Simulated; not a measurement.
# Ca2In4Sb4, HSE06: a self-consistent calculation at fixed positions

Program: an electronic-structure code (development build), plane waves with its own PAW datasets. The cell is a known structure type with other elements put in, at an estimated volume. It was generated, and needn't be a real material.

## Input

Lengths are in Å, energies in eV and positions fractional. Keys for the starting density, mixing and convergence are left out.

```yaml
crystal:
  lattice:
    - [2.168979, 3.756778, 0.0]
    - [-2.168979, 3.756778, 0.0]
    - [0.0, 0.0, 18.775531]
  atoms:
    - { symbol: Ca, position: [0.0, 0.0, 0.5] }
    - { symbol: Ca, position: [0.0, 0.0, 0.0] }
    - { symbol: In, position: [0.6667, 0.6666, 0.32934] }
    - { symbol: In, position: [0.3334, 0.3333, 0.82934] }
    - { symbol: In, position: [0.6667, 0.6666, 0.17066] }
    - { symbol: In, position: [0.3333, 0.3333, 0.67066] }
    - { symbol: Sb, position: [0.3333, 0.3334, 0.39679] }
    - { symbol: Sb, position: [0.6666, 0.6667, 0.89679] }
    - { symbol: Sb, position: [0.3333, 0.3334, 0.10321] }
    - { symbol: Sb, position: [0.6667, 0.6667, 0.60321] }
kpoints:
  mp_grid: { grid: [3, 3, 1], shift: [0, 0, 0] }
magnetization:
  spin_polarized: false
scf:
  occupations: { method: fermi_dirac }
hamiltonian:
  pseudopotentials: { kind: paw }
  xc: hse06
basis:
  ecutwfc: 420
```

## Result

The hybrid ran on the mesh above. Its free energy and density were then corrected to a 5×5×1 mesh, by adding the change that a PBE run showed between the two meshes.

- Free energy: -52001.9843 eV per cell, -5200.1984 eV per atom (its zero depends on the PAW datasets)
- Valence electrons: 132
- k-points at the start of the run: 4
- Spin: not polarised

Electrons near each atom are the smooth valence density's integral over a sphere (radii in Å: Ca 1.40, In 1.40, Sb 1.40). The spheres may overlap, only waves up to 11 Å⁻¹ are summed, and the values aren't ionic charges.

| Atom | Electrons |
|---|---|
| Ca 1 | 8.39 |
| Ca 2 | 8.39 |
| In 3 | 11.44 |
| In 4 | 11.44 |
| In 5 | 11.44 |
| In 6 | 11.44 |
| Sb 7 | 13.31 |
| Sb 8 | 13.31 |
| Sb 9 | 13.31 |
| Sb 10 | 13.31 |

Long-wave Fourier components of the smooth valence density, as its integral over the cell times exp(-iG·r), in electrons:

| h k l | d, Å | Re | Im |
|---|---|---|---|
| 0 0 2 | 9.388 | 7.22 | 0.00 |
| 0 0 4 | 4.694 | -41.9 | 0.00 |
| 0 1 0 | 3.757 | -26.1 | 0.00 |
| 1 0 0 | 3.757 | -26.0 | 0.00 |
| 1 1 0 | 3.757 | -26.0 | 0.00 |
| 0 1 1 | 3.684 | 5.10 | 0.02 |
| 0 1 -1 | 3.684 | -5.10 | -0.02 |
| 1 0 1 | 3.684 | 5.09 | -0.01 |
| 1 0 -1 | 3.684 | -5.11 | 0.01 |
| 1 1 1 | 3.684 | -5.09 | -0.01 |
| 1 1 -1 | 3.684 | 5.11 | 0.01 |
| 0 1 2 | 3.488 | 16.3 | 0.00 |
| 0 1 -2 | 3.488 | 16.3 | 0.00 |
| 1 0 2 | 3.488 | 16.3 | -0.01 |

This state isn't known to be the ground state.
